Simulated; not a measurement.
# As8Na2Bi2, LDA: a self-consistent calculation at fixed positions

Program: an electronic-structure code (development build), plane waves with its own PAW datasets. The cell is a known structure type with other elements put in, at an estimated volume. It was generated, and needn't be a real material.

## Input

Lengths are in Å, energies in eV and positions fractional. Keys for the starting density, mixing and convergence are left out.

```yaml
crystal:
  lattice:
    - [0.0, 6.633669, 0.0]
    - [6.633669, 0.0, 0.0]
    - [3.316835, 3.316835, -6.169077]
  atoms:
    - { symbol: As, position: [0.812, 0.312, 0.73] }
    - { symbol: As, position: [0.312, 0.458, 0.73] }
    - { symbol: As, position: [0.458, 0.958, 0.73] }
    - { symbol: As, position: [0.958, 0.812, 0.73] }
    - { symbol: As, position: [0.688, 0.542, 0.27] }
    - { symbol: As, position: [0.188, 0.688, 0.27] }
    - { symbol: As, position: [0.042, 0.188, 0.27] }
    - { symbol: As, position: [0.542, 0.042, 0.27] }
    - { symbol: Na, position: [0.25, 0.25, 0.5] }
    - { symbol: Na, position: [0.75, 0.75, 0.5] }
    - { symbol: Bi, position: [0.5, 0.0, 0.0] }
    - { symbol: Bi, position: [0.0, 0.5, 0.0] }
kpoints:
  mp_grid: { grid: [3, 3, 3], shift: [0.0, 0.0, 0.5] }
magnetization:
  spin_polarized: false
scf:
  occupations: { method: fermi_dirac }
  lower_state_search: "off"
hamiltonian:
  pseudopotentials: { kind: paw }
  xc: lda
basis:
  ecutwfc: 420
```

## Result

- Free energy: -65280.5963 eV per cell, -5440.0497 eV per atom (its zero depends on the PAW datasets)
- Energy extrapolated to zero smearing: -65280.4601 eV per cell
- Valence electrons: 168
- k-points at the start of the run: 6
- Spin: not polarised

Electrons near each atom are the smooth valence density's integral over a sphere (radii in Å: As 1.40, Na 1.40, Bi 1.40). The spheres may overlap, only waves up to 11 Å⁻¹ are summed, and the values aren't ionic charges.

| Atom | Electrons |
|---|---|
| As 1 | 14.03 |
| As 2 | 14.03 |
| As 3 | 14.03 |
| As 4 | 14.03 |
| As 5 | 14.03 |
| As 6 | 14.03 |
| As 7 | 14.03 |
| As 8 | 14.03 |
| Na 9 | 8.54 |
| Na 10 | 8.54 |
| Bi 11 | 13.45 |
| Bi 12 | 13.45 |

Long-wave Fourier components of the smooth valence density, as its integral over the cell times exp(-iG·r), in electrons:

| h k l | d, Å | Re | Im |
|---|---|---|---|
| 0 0 1 | 6.169 | -4.77 | 0.00 |
| 1 -1 0 | 4.691 | -26.2 | 0.00 |
| 1 1 1 | 4.691 | -26.2 | 0.00 |
| 1 -1 -1 | 3.734 | -31.3 | 0.00 |
| 1 1 0 | 3.734 | -31.3 | 0.00 |
| 1 1 2 | 3.734 | -31.3 | 0.00 |
| 1 -1 1 | 3.734 | -31.3 | 0.00 |
| 0 2 1 | 3.317 | -20.6 | 0.00 |
| 2 0 1 | 3.317 | -20.6 | 0.00 |
| 0 0 2 | 3.084 | -49.6 | 0.00 |
| 0 2 2 | 2.921 | 8.08 | 0.00 |
| 2 0 0 | 2.921 | 8.08 | 0.00 |
| 0 2 0 | 2.921 | 8.08 | 0.00 |
| 2 0 2 | 2.921 | 8.08 | 0.00 |

This state isn't known to be the ground state.
